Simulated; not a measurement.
# C2Rb2Au, PBE: a self-consistent calculation at fixed positions

Program: an electronic-structure code (development build), plane waves with its own PAW datasets. The cell is a known structure type with other elements put in, then strained and with its atoms displaced. It was generated, and needn't be a real material.

## Input

Lengths are in Å, energies in eV and positions fractional. Keys for the starting density, mixing and convergence are left out.

```yaml
crystal:
  lattice:
    - [2.702315, 4.736496, 0.015779]
    - [-2.72365, 4.748814, 0.104666]
    - [-0.087737, 0.068639, 5.438485]
  atoms:
    - { symbol: C, position: [0.985235, 0.011151, 0.382064] }
    - { symbol: C, position: [0.001437, 0.002201, 0.623558] }
    - { symbol: Rb, position: [0.338395, 0.328868, 0.27964] }
    - { symbol: Rb, position: [0.660473, 0.662407, 0.720304] }
    - { symbol: Au, position: [0.992375, 0.003388, 0.997152] }
kpoints:
  mp_grid: { grid: [4, 4, 4], shift: [0.5, 0.5, 0.0] }
magnetization:
  spin_polarized: false
scf:
  occupations: { method: fermi_dirac }
  lower_state_search: "off"
hamiltonian:
  pseudopotentials: { kind: paw }
  xc: pbe
basis:
  ecutwfc: 420
```

## Result

- Free energy: -20184.8808 eV per cell, -4036.9762 eV per atom (its zero depends on the PAW datasets)
- Energy extrapolated to zero smearing: -20184.8369 eV per cell
- Valence electrons: 45
- k-points at the start of the run: 32
- Spin: not polarised

Electrons near each atom are the smooth valence density's integral over a sphere (radii in Å: C 1.06, Rb 1.40, Au 1.40). The spheres may overlap, only waves up to 11 Å⁻¹ are summed, and the values aren't ionic charges.

| Atom | Electrons |
|---|---|
| C 1 | 4.10 |
| C 2 | 4.14 |
| Rb 3 | 7.47 |
| Rb 4 | 7.47 |
| Au 5 | 18.01 |

Long-wave Fourier components of the smooth valence density, as its integral over the cell times exp(-iG·r), in electrons:

| h k l | d, Å | Re | Im |
|---|---|---|---|
| 0 0 1 | 5.435 | 8.80 | 0.37 |
| 1 1 0 | 4.742 | 16.2 | 0.23 |
| 0 1 0 | 4.716 | 15.8 | -0.78 |
| 1 0 0 | 4.700 | 15.4 | 0.99 |
| 0 1 1 | 3.636 | 1.52 | -0.01 |
| 1 1 1 | 3.618 | 19.3 | 0.98 |
| 1 0 -1 | 3.583 | 18.6 | 0.19 |
| 1 1 -1 | 3.529 | 1.35 | -0.19 |
| 1 0 1 | 3.528 | 2.06 | 0.75 |
| 0 1 -1 | 3.492 | 18.7 | -0.17 |
| 1 2 0 | 2.736 | 21.9 | 0.31 |
| 2 1 0 | 2.726 | 21.8 | 1.21 |
| 0 0 2 | 2.717 | 4.13 | 0.38 |
| 1 -1 0 | 2.712 | 21.7 | 0.90 |

This state isn't known to be the ground state.
